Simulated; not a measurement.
# Ni2Cr2O8, PBEsol: a self-consistent calculation at fixed positions

Program: an electronic-structure code (development build), plane waves with its own PAW datasets. The cell matches entry 1008082 of the Crystallography Open Database, at 0.994 times its volume per atom.

## Input

Lengths are in Å, energies in eV and positions fractional. Keys for the starting density, mixing and convergence are left out.

```yaml
crystal:
  lattice:
    - [2.73531644, 4.10996015, 0.0]
    - [2.73531644, -4.10996015, 0.0]
    - [0.0, 0.0, -6.13425398]
  atoms:
    - { symbol: Ni, position: [0.0, 0.0, 0.0] }
    - { symbol: Ni, position: [0.0, 0.0, 0.5] }
    - { symbol: Cr, position: [0.355, 0.645, 0.75] }
    - { symbol: Cr, position: [0.645, 0.355, 0.25] }
    - { symbol: O, position: [0.24, 0.76, 0.97] }
    - { symbol: O, position: [0.76, 0.24, 0.47] }
    - { symbol: O, position: [0.76, 0.24, 0.03] }
    - { symbol: O, position: [0.24, 0.76, 0.53] }
    - { symbol: O, position: [0.24, 0.28, 0.75] }
    - { symbol: O, position: [0.76, 0.72, 0.25] }
    - { symbol: O, position: [0.28, 0.24, 0.25] }
    - { symbol: O, position: [0.72, 0.76, 0.75] }
kpoints:
  mp_grid: { grid: [4, 4, 3], shift: [0.0, 0.0, 0.0] }
magnetization:
  spin_polarized: false
scf:
  occupations: { method: fermi_dirac }
  lower_state_search: "off"
hamiltonian:
  pseudopotentials: { kind: paw }
  xc: pbesol
basis:
  ecutwfc: 420
```

## Result

- Free energy: -22790.9057 eV per cell, -1899.2421 eV per atom (its zero depends on the PAW datasets)
- Energy extrapolated to zero smearing: -22790.7358 eV per cell
- Valence electrons: 112
- k-points at the start of the run: 14
- Spin: not polarised

Electrons near each atom are the smooth valence density's integral over a sphere (radii in Å: Ni 1.38, Cr 1.40, O 0.95). The spheres may overlap, only waves up to 11 Å⁻¹ are summed, and the values aren't ionic charges.

| Atom | Electrons |
|---|---|
| Ni 1 | 17.68 |
| Ni 2 | 17.68 |
| Cr 3 | 16.69 |
| Cr 4 | 16.69 |
| O 5 | 5.65 |
| O 6 | 5.65 |
| O 7 | 5.65 |
| O 8 | 5.65 |
| O 9 | 5.68 |
| O 10 | 5.68 |
| O 11 | 5.68 |
| O 12 | 5.68 |

Long-wave Fourier components of the smooth valence density, as its integral over the cell times exp(-iG·r), in electrons:

| h k l | d, Å | Re | Im |
|---|---|---|---|
| 0 1 0 | 4.554 | 17.3 | 0.00 |
| 1 0 0 | 4.554 | 17.3 | 0.00 |
| 1 -1 0 | 4.110 | 24.2 | 0.00 |
| 0 1 1 | 3.657 | -20.0 | 0.00 |
| 0 1 -1 | 3.657 | 20.0 | 0.00 |
| 1 0 1 | 3.657 | 20.0 | 0.00 |
| 1 0 -1 | 3.657 | -20.0 | 0.00 |
| 1 -1 1 | 3.414 | -23.4 | 0.00 |
| 1 -1 -1 | 3.414 | 23.4 | 0.00 |
| 0 0 2 | 3.067 | 7.14 | 0.00 |
| 1 1 0 | 2.735 | 43.0 | 0.00 |
| 0 1 2 | 2.544 | 36.7 | 0.00 |
| 0 1 -2 | 2.544 | 36.7 | 0.00 |
| 1 0 2 | 2.544 | 36.7 | 0.00 |

This state isn't known to be the ground state.
